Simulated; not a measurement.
# MnPd2, a composed functional: a self-consistent calculation at fixed positions

Program: an electronic-structure code (development build), plane waves with its own PAW datasets. The system is an isolated atom, molecule or cluster in a periodic box.

## Input

Lengths are in Å, energies in eV and positions fractional. Keys for the starting density, mixing and convergence are left out.

```yaml
crystal:
  lattice:
    - [14.492681, 0.0, 0.0]
    - [0.0, 14.492681, 0.0]
    - [0.0, 0.0, 14.492681]
  atoms:
    - { symbol: Mn, position: [0.5, 0.5, 0.5], spin: 4.5 }
    - { symbol: Pd, position: [0.4018078, 0.40540334, 0.400587303], spin: 1 }
    - { symbol: Pd, position: [0.471928867, 0.356185803, 0.587664264], spin: 1 }
kpoints:
  mp_grid: { grid: [1, 1, 1], shift: [0.0, 0.0, 0.0] }
magnetization:
  spin_polarized: true
scf:
  occupations: { method: gaussian, width: 0.1123 }
hamiltonian:
  pseudopotentials: { kind: paw }
  xc: { exchange: r2scan, correlation: pbesol }
total_charge: 1
basis:
  ecutwfc: 500
```

## Result

- Free energy: -17883.7405 eV per cell, -5961.2468 eV per atom (its zero depends on the PAW datasets)
- Energy extrapolated to zero smearing: -17883.7401 eV per cell
- Valence electrons: 50
- k-points at the start of the run: 1
- Spin: collinear
- Total spin moment of the cell: about 6.0 μB

Electrons near each atom are the smooth valence density's integral over a sphere (radii in Å: Mn 1.40, Pd 1.40). The spheres may overlap, only waves up to 11 Å⁻¹ are summed, and the values aren't ionic charges. The spin moments are the program's own, from other spheres that don't overlap.

| Atom | Electrons | Spin moment, μB |
|---|---|---|
| Mn 1 | 13.81 | 4.34 |
| Pd 2 | 17.03 | 0.30 |
| Pd 3 | 17.01 | 0.32 |

Long-wave Fourier components of the smooth valence density, as its integral over the cell times exp(-iG·r), in electrons:

| h k l | d, Å | Re | Im |
|---|---|---|---|
| 0 0 1 | 14.493 | -43.3 | -1.08 |
| 0 1 0 | 14.493 | -39.5 | -23.5 |
| 1 0 0 | 14.493 | -45.6 | -13.2 |
| 0 1 1 | 10.248 | 36.0 | 22.0 |
| 0 1 -1 | 10.248 | 33.2 | 16.6 |
| 1 0 1 | 10.248 | 35.6 | 10.0 |
| 1 0 -1 | 10.248 | 43.9 | 11.3 |
| 1 1 0 | 10.248 | 28.2 | 31.2 |
| 1 -1 0 | 10.248 | 43.9 | -11.0 |
| 1 1 1 | 8.367 | -24.0 | -24.9 |
| 1 1 -1 | 8.367 | -26.9 | -26.2 |
| 1 -1 1 | 8.367 | -32.2 | 6.04 |
| 1 -1 -1 | 8.367 | -44.2 | 12.5 |
| 0 0 2 | 7.246 | 26.4 | 0.97 |

This state isn't known to be the ground state.
